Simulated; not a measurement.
# Tl2Lu2Ge2S10, r2SCAN: a self-consistent calculation at fixed positions

Program: an electronic-structure code (development build), plane waves with its own PAW datasets. The cell is a known structure type with other elements put in, at an estimated volume. It was generated, and needn't be a real material.

## Input

Lengths are in Å, energies in eV and positions fractional. Keys for the starting density, mixing and convergence are left out.

```yaml
crystal:
  lattice:
    - [6.287082, 0.0, 0.0]
    - [-0.238855, 7.102767, 0.0]
    - [-1.207921, -2.586426, 8.638035]
  atoms:
    - { symbol: Tl, position: [0.27458, 0.31594, 0.5471] }
    - { symbol: Tl, position: [0.72542, 0.68406, 0.4529] }
    - { symbol: Lu, position: [0.5022, 0.2762, 0.0009] }
    - { symbol: Lu, position: [0.4978, 0.7238, 0.9991] }
    - { symbol: Ge, position: [0.723, 0.1032, 0.2715] }
    - { symbol: Ge, position: [0.277, 0.8968, 0.7285] }
    - { symbol: S, position: [0.3971, 0.0609, 0.1752] }
    - { symbol: S, position: [0.6029, 0.9391, 0.8248] }
    - { symbol: S, position: [0.333, 0.5428, 0.1337] }
    - { symbol: S, position: [0.667, 0.4572, 0.8663] }
    - { symbol: S, position: [0.8451, 0.3081, 0.1759] }
    - { symbol: S, position: [0.1549, 0.6919, 0.8241] }
    - { symbol: S, position: [0.1579, 0.1655, 0.8291] }
    - { symbol: S, position: [0.8421, 0.8345, 0.1709] }
    - { symbol: S, position: [0.7732, 0.185, 0.5029] }
    - { symbol: S, position: [0.2268, 0.815, 0.4971] }
kpoints:
  mp_grid: { grid: [3, 3, 2], shift: [0.0, 0.5, 0.5] }
magnetization:
  spin_polarized: false
scf:
  occupations: { method: fermi_dirac, width: 0.1089 }
  lower_state_search: "off"
hamiltonian:
  pseudopotentials: { kind: paw }
  xc: r2scan
basis:
  ecutwfc: 500
```

## Result

- Free energy: -70075.3874 eV per cell, -4379.7117 eV per atom (its zero depends on the PAW datasets)
- Energy extrapolated to zero smearing: -70075.0779 eV per cell
- Valence electrons: 164
- k-points at the start of the run: 9
- Spin: not polarised

Electrons near each atom are the smooth valence density's integral over a sphere (radii in Å: Tl 1.40, Lu 1.40, Ge 1.40, S 1.32). The spheres may overlap, only waves up to 11 Å⁻¹ are summed, and the values aren't ionic charges.

| Atom | Electrons |
|---|---|
| Tl 1 | 11.10 |
| Tl 2 | 11.10 |
| Lu 3 | 23.50 |
| Lu 4 | 23.50 |
| Ge 5 | 14.25 |
| Ge 6 | 14.25 |
| S 7 | 5.53 |
| S 8 | 5.53 |
| S 9 | 5.48 |
| S 10 | 5.48 |
| S 11 | 5.51 |
| S 12 | 5.51 |
| S 13 | 5.49 |
| S 14 | 5.49 |
| S 15 | 5.43 |
| S 16 | 5.43 |

Long-wave Fourier components of the smooth valence density, as its integral over the cell times exp(-iG·r), in electrons:

| h k l | d, Å | Re | Im |
|---|---|---|---|
| 0 0 1 | 8.638 | 32.5 | 0.00 |
| 0 1 0 | 6.804 | 8.97 | 0.00 |
| 0 1 -1 | 6.294 | 4.23 | 0.00 |
| 1 0 0 | 6.214 | -52.8 | 0.00 |
| 1 0 -1 | 5.441 | -75.2 | 0.00 |
| 1 -1 0 | 4.769 | -1.36 | 0.00 |
| 0 1 1 | 4.727 | -17.3 | 0.00 |
| 1 0 1 | 4.724 | -10.7 | 0.00 |
| 1 1 -1 | 4.511 | -6.47 | 0.00 |
| 1 1 0 | 4.428 | 9.06 | 0.00 |
| 1 -1 1 | 4.338 | 12.7 | 0.00 |
| 0 0 2 | 4.319 | 27.5 | 0.00 |
| 0 1 -2 | 4.238 | -23.9 | 0.00 |
| 1 -1 -1 | 4.028 | -16.0 | 0.00 |

This state isn't known to be the ground state.
